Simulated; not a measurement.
# Ag2Er2, PBE: a self-consistent calculation at fixed positions

Program: an electronic-structure code (development build), plane waves with its own PAW datasets. The cell is strained, with displaced atoms. It was generated, and needn't be a real material.

## Input

Lengths are in Å, energies in eV and positions fractional. Keys for the starting density, mixing and convergence are left out.

```yaml
crystal:
  lattice:
    - [7.150489, -0.03044, 0.032482]
    - [-0.01522, 3.504019, -0.010178]
    - [0.016241, -0.010178, 3.629966]
  atoms:
    - { symbol: Ag, position: [0.997539, 0.981735, 0.006285] }
    - { symbol: Ag, position: [0.498098, 0.00368, 0.973613] }
    - { symbol: Er, position: [0.255128, 0.481134, 0.461089] }
    - { symbol: Er, position: [0.74979, 0.492156, 0.508137] }
kpoints:
  mp_grid: { grid: [3, 5, 5], shift: [0.0, 0.5, 0.0] }
magnetization:
  spin_polarized: false
scf:
  occupations: { method: fermi_dirac }
  lower_state_search: "off"
hamiltonian:
  pseudopotentials: { kind: paw }
  xc: pbe
basis:
  ecutwfc: 420
```

## Result

- Free energy: -39354.6379 eV per cell, -9838.6595 eV per atom (its zero depends on the PAW datasets)
- Energy extrapolated to zero smearing: -39354.0791 eV per cell
- Valence electrons: 82
- k-points at the start of the run: 38
- Spin: not polarised

Electrons near each atom are the smooth valence density's integral over a sphere (radii in Å: Ag 1.40, Er 1.40). The spheres may overlap, only waves up to 11 Å⁻¹ are summed, and the values aren't ionic charges.

| Atom | Electrons |
|---|---|
| Ag 1 | 18.15 |
| Ag 2 | 18.17 |
| Er 3 | 20.03 |
| Er 4 | 20.03 |

Long-wave Fourier components of the smooth valence density, as its integral over the cell times exp(-iG·r), in electrons:

| h k l | d, Å | Re | Im |
|---|---|---|---|
| 1 0 0 | 7.150 | -0.68 | 0.07 |
| 0 0 1 | 3.630 | -3.63 | -1.31 |
| 2 0 0 | 3.575 | -3.87 | 1.77 |
| 0 1 0 | 3.504 | -3.84 | -1.39 |
| 1 0 1 | 3.248 | -3.76 | -3.01 |
| 1 0 -1 | 3.225 | 5.09 | 2.22 |
| 1 -1 0 | 3.157 | 1.48 | -1.92 |
| 1 1 0 | 3.136 | -0.64 | 1.81 |
| 2 0 1 | 2.559 | 47.6 | 3.68 |
| 2 0 -1 | 2.536 | 46.9 | -4.01 |
| 0 1 -1 | 2.528 | 47.1 | -0.70 |
| 0 1 1 | 2.514 | 46.4 | 6.88 |
| 2 -1 0 | 2.513 | 47.0 | -3.33 |
| 2 1 0 | 2.492 | 46.8 | 2.92 |

This state isn't known to be the ground state.
